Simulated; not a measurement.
# Y2Br2Mo2F8, r2SCAN: a self-consistent calculation at fixed positions

Program: an electronic-structure code (development build), plane waves with its own PAW datasets. The cell is a known structure type with other elements put in, at an estimated volume. It was generated, and needn't be a real material.

## Input

Lengths are in Å, energies in eV and positions fractional. Keys for the starting density, mixing and convergence are left out.

```yaml
crystal:
  lattice:
    - [5.33125256, 3.77036144, 0.0]
    - [5.33125256, -3.77036144, 0.0]
    - [2.10033628, 0.0, -6.81453557]
  atoms:
    - { symbol: "Y", position: [0.22105, 0.22105, 0.88962] }
    - { symbol: "Y", position: [0.77895, 0.77895, 0.11038] }
    - { symbol: Br, position: [0.00979, 0.00979, 0.23778] }
    - { symbol: Br, position: [0.99021, 0.99021, 0.76222] }
    - { symbol: Mo, position: [0.36315, 0.36315, 0.2692] }
    - { symbol: Mo, position: [0.63685, 0.63685, 0.7308] }
    - { symbol: F, position: [0.2958, 0.2958, 0.5338] }
    - { symbol: F, position: [0.7042, 0.7042, 0.4662] }
    - { symbol: F, position: [0.4583, 0.4583, 0.797] }
    - { symbol: F, position: [0.5417, 0.5417, 0.203] }
    - { symbol: F, position: [0.50958, 0.88778, 0.8468] }
    - { symbol: F, position: [0.11222, 0.49042, 0.1532] }
    - { symbol: F, position: [0.49042, 0.11222, 0.1532] }
    - { symbol: F, position: [0.88778, 0.50958, 0.8468] }
kpoints:
  mp_grid: { grid: [3, 3, 3], shift: [0.0, 0.0, 0.5] }
magnetization:
  spin_polarized: false
scf:
  occupations: { method: gaussian, width: 0.0746 }
  lower_state_search: "off"
hamiltonian:
  pseudopotentials: { kind: paw }
  xc: r2scan
basis:
  ecutwfc: 500
```

## Result

- Free energy: -29724.0058 eV per cell, -2123.1433 eV per atom (its zero depends on the PAW datasets)
- Energy extrapolated to zero smearing: -29724.0005 eV per cell
- Valence electrons: 120
- k-points at the start of the run: 10
- Spin: not polarised

Electrons near each atom are the smooth valence density's integral over a sphere (radii in Å: Y 1.40, Br 1.40, Mo 1.40, F 0.96). The spheres may overlap, only waves up to 11 Å⁻¹ are summed, and the values aren't ionic charges.

| Atom | Electrons |
|---|---|
| Y 1 | 8.70 |
| Y 2 | 8.70 |
| Br 3 | 6.16 |
| Br 4 | 6.16 |
| Mo 5 | 13.93 |
| Mo 6 | 13.93 |
| F 7 | 6.84 |
| F 8 | 6.84 |
| F 9 | 6.83 |
| F 10 | 6.83 |
| F 11 | 6.83 |
| F 12 | 6.83 |
| F 13 | 6.83 |
| F 14 | 6.83 |

Long-wave Fourier components of the smooth valence density, as its integral over the cell times exp(-iG·r), in electrons:

| h k l | d, Å | Re | Im |
|---|---|---|---|
| 0 0 1 | 6.814 | 18.0 | 0.00 |
| 0 1 0 | 6.061 | -20.5 | 0.00 |
| 1 0 0 | 6.061 | -20.5 | 0.00 |
| 1 1 0 | 5.095 | -27.9 | 0.00 |
| 0 1 1 | 4.983 | -5.99 | 0.00 |
| 1 0 1 | 4.983 | -5.99 | 0.00 |
| 1 1 1 | 4.817 | 20.7 | 0.00 |
| 0 1 -1 | 4.180 | 11.0 | 0.00 |
| 1 0 -1 | 4.180 | 11.0 | 0.00 |
| 1 -1 0 | 3.770 | 46.3 | 0.00 |
| 1 1 -1 | 3.603 | -30.3 | 0.00 |
| 0 0 2 | 3.407 | -28.9 | 0.00 |
| 1 1 2 | 3.320 | -4.67 | 0.00 |
| 1 -1 1 | 3.299 | -10.0 | 0.00 |

This state isn't known to be the ground state.
